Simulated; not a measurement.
# Na8Cu2Rb4, r2SCAN: a self-consistent calculation at fixed positions

Program: an electronic-structure code (development build), plane waves with its own PAW datasets. The cell is a known structure type with other elements put in, at an estimated volume. It was generated, and needn't be a real material.

## Input

Lengths are in Å, energies in eV and positions fractional. Keys for the starting density, mixing and convergence are left out.

```yaml
crystal:
  lattice:
    - [0.0, 7.006684, 0.0]
    - [7.561612, -3.503342, 0.0]
    - [0.0, 0.0, -6.996949]
  atoms:
    - { symbol: Na, position: [0.1496, 0.2992, 0.0] }
    - { symbol: Na, position: [0.3504, 0.7008, 0.5] }
    - { symbol: Na, position: [0.8504, 0.7008, 0.0] }
    - { symbol: Na, position: [0.6496, 0.2992, 0.5] }
    - { symbol: Na, position: [0.234, 0.0, 0.768] }
    - { symbol: Na, position: [0.266, 0.0, 0.268] }
    - { symbol: Na, position: [0.766, 0.0, 0.232] }
    - { symbol: Na, position: [0.734, 0.0, 0.732] }
    - { symbol: Cu, position: [0.0, 0.0, 0.0] }
    - { symbol: Cu, position: [0.5, 0.0, 0.5] }
    - { symbol: Rb, position: [0.3584, 0.7168, 0.0] }
    - { symbol: Rb, position: [0.1416, 0.2832, 0.5] }
    - { symbol: Rb, position: [0.6416, 0.2832, 0.0] }
    - { symbol: Rb, position: [0.8584, 0.7168, 0.5] }
kpoints:
  mp_grid: { grid: [3, 3, 3], shift: [0.0, 0.5, 0.5] }
magnetization:
  spin_polarized: false
scf:
  occupations: { method: gaussian, width: 0.0137 }
  lower_state_search: "off"
hamiltonian:
  pseudopotentials: { kind: paw }
  xc: r2scan
basis:
  ecutwfc: 500
```

## Result

- Free energy: -38272.7881 eV per cell, -2733.7706 eV per atom (its zero depends on the PAW datasets)
- Energy extrapolated to zero smearing: -38272.7866 eV per cell
- Valence electrons: 146
- k-points at the start of the run: 8
- Spin: not polarised

Electrons near each atom are the smooth valence density's integral over a sphere (radii in Å: Na 1.40, Cu 1.40, Rb 1.40). The spheres may overlap, only waves up to 11 Å⁻¹ are summed, and the values aren't ionic charges.

| Atom | Electrons |
|---|---|
| Na 1 | 8.49 |
| Na 2 | 8.49 |
| Na 3 | 8.49 |
| Na 4 | 8.49 |
| Na 5 | 8.57 |
| Na 6 | 8.57 |
| Na 7 | 8.57 |
| Na 8 | 8.57 |
| Cu 9 | 18.64 |
| Cu 10 | 18.64 |
| Rb 11 | 7.50 |
| Rb 12 | 7.50 |
| Rb 13 | 7.50 |
| Rb 14 | 7.50 |

Long-wave Fourier components of the smooth valence density, as its integral over the cell times exp(-iG·r), in electrons:

| h k l | d, Å | Re | Im |
|---|---|---|---|
| 0 1 0 | 7.562 | 53.6 | 0.00 |
| 1 0 1 | 4.705 | 37.1 | 0.00 |
| 1 0 -1 | 4.705 | 37.1 | 0.00 |
| 1 -1 1 | 4.705 | 37.1 | 0.00 |
| 1 -1 -1 | 4.705 | 37.1 | 0.00 |
| 0 2 0 | 3.781 | 18.1 | 0.00 |
| 1 1 1 | 3.532 | 22.6 | 0.00 |
| 1 1 -1 | 3.532 | 22.6 | 0.00 |
| 1 -2 1 | 3.532 | 22.6 | 0.00 |
| 1 -2 -1 | 3.532 | 22.6 | 0.00 |
| 2 -1 0 | 3.503 | 51.1 | 0.00 |
| 0 0 2 | 3.498 | 51.3 | 0.00 |
| 2 0 0 | 3.179 | -8.48 | 0.00 |
| 2 -2 0 | 3.179 | -8.48 | 0.00 |

This state isn't known to be the ground state.
